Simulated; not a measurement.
# Au2Lu2, r2SCAN: a self-consistent calculation at fixed positions

Program: an electronic-structure code (development build), plane waves with its own PAW datasets. The cell is strained, with displaced atoms. It was generated, and needn't be a real material.

## Input

Lengths are in Å, energies in eV and positions fractional. Keys for the starting density, mixing and convergence are left out.

```yaml
crystal:
  lattice:
    - [3.528319, -0.01604, -3.661653]
    - [-0.03468, 3.397096, -0.01864]
    - [3.225234, -0.053319, 3.358568]
  atoms:
    - { symbol: Au, position: [0.995391, 0.007751, 0.993253] }
    - { symbol: Au, position: [0.483425, 0.073169, 0.48146] }
    - { symbol: Lu, position: [0.919256, 0.566212, 0.470146] }
    - { symbol: Lu, position: [0.469611, 0.517335, 0.967616] }
kpoints:
  mp_grid: { grid: [4, 5, 4], shift: [0.0, 0.5, 0.5] }
magnetization:
  spin_polarized: false
scf:
  occupations: { method: gaussian, width: 0.0748 }
  lower_state_search: "off"
hamiltonian:
  pseudopotentials: { kind: paw }
  xc: r2scan
basis:
  ecutwfc: 500
```

## Result

- Free energy: -55817.4345 eV per cell, -13954.3586 eV per atom (its zero depends on the PAW datasets)
- Energy extrapolated to zero smearing: -55817.4307 eV per cell
- Valence electrons: 88
- k-points at the start of the run: 40
- Spin: not polarised

Electrons near each atom are the smooth valence density's integral over a sphere (radii in Å: Au 1.40, Lu 1.40). The spheres may overlap, only waves up to 11 Å⁻¹ are summed, and the values aren't ionic charges.

| Atom | Electrons |
|---|---|
| Au 1 | 18.05 |
| Au 2 | 18.11 |
| Lu 3 | 23.01 |
| Lu 4 | 22.98 |

Long-wave Fourier components of the smooth valence density, as its integral over the cell times exp(-iG·r), in electrons:

| h k l | d, Å | Re | Im |
|---|---|---|---|
| 1 0 0 | 5.081 | -2.23 | 5.16 |
| 0 0 1 | 4.652 | 0.03 | -0.81 |
| 1 0 -1 | 3.500 | -9.82 | -5.99 |
| 0 1 0 | 3.396 | -10.4 | 3.02 |
| 1 0 1 | 3.366 | -5.42 | -15.1 |
| 1 -1 0 | 2.833 | 7.53 | -13.4 |
| 1 1 0 | 2.814 | 0.72 | 3.56 |
| 0 1 -1 | 2.773 | -0.37 | 0.70 |
| 0 1 1 | 2.714 | 0.30 | -1.62 |
| 2 0 0 | 2.541 | 41.9 | 21.4 |
| 1 1 -1 | 2.452 | 47.7 | -8.14 |
| 1 -1 -1 | 2.423 | 43.5 | 15.8 |
| 1 -1 1 | 2.417 | 36.0 | 27.4 |
| 1 1 1 | 2.366 | 45.8 | 6.18 |

This state isn't known to be the ground state.
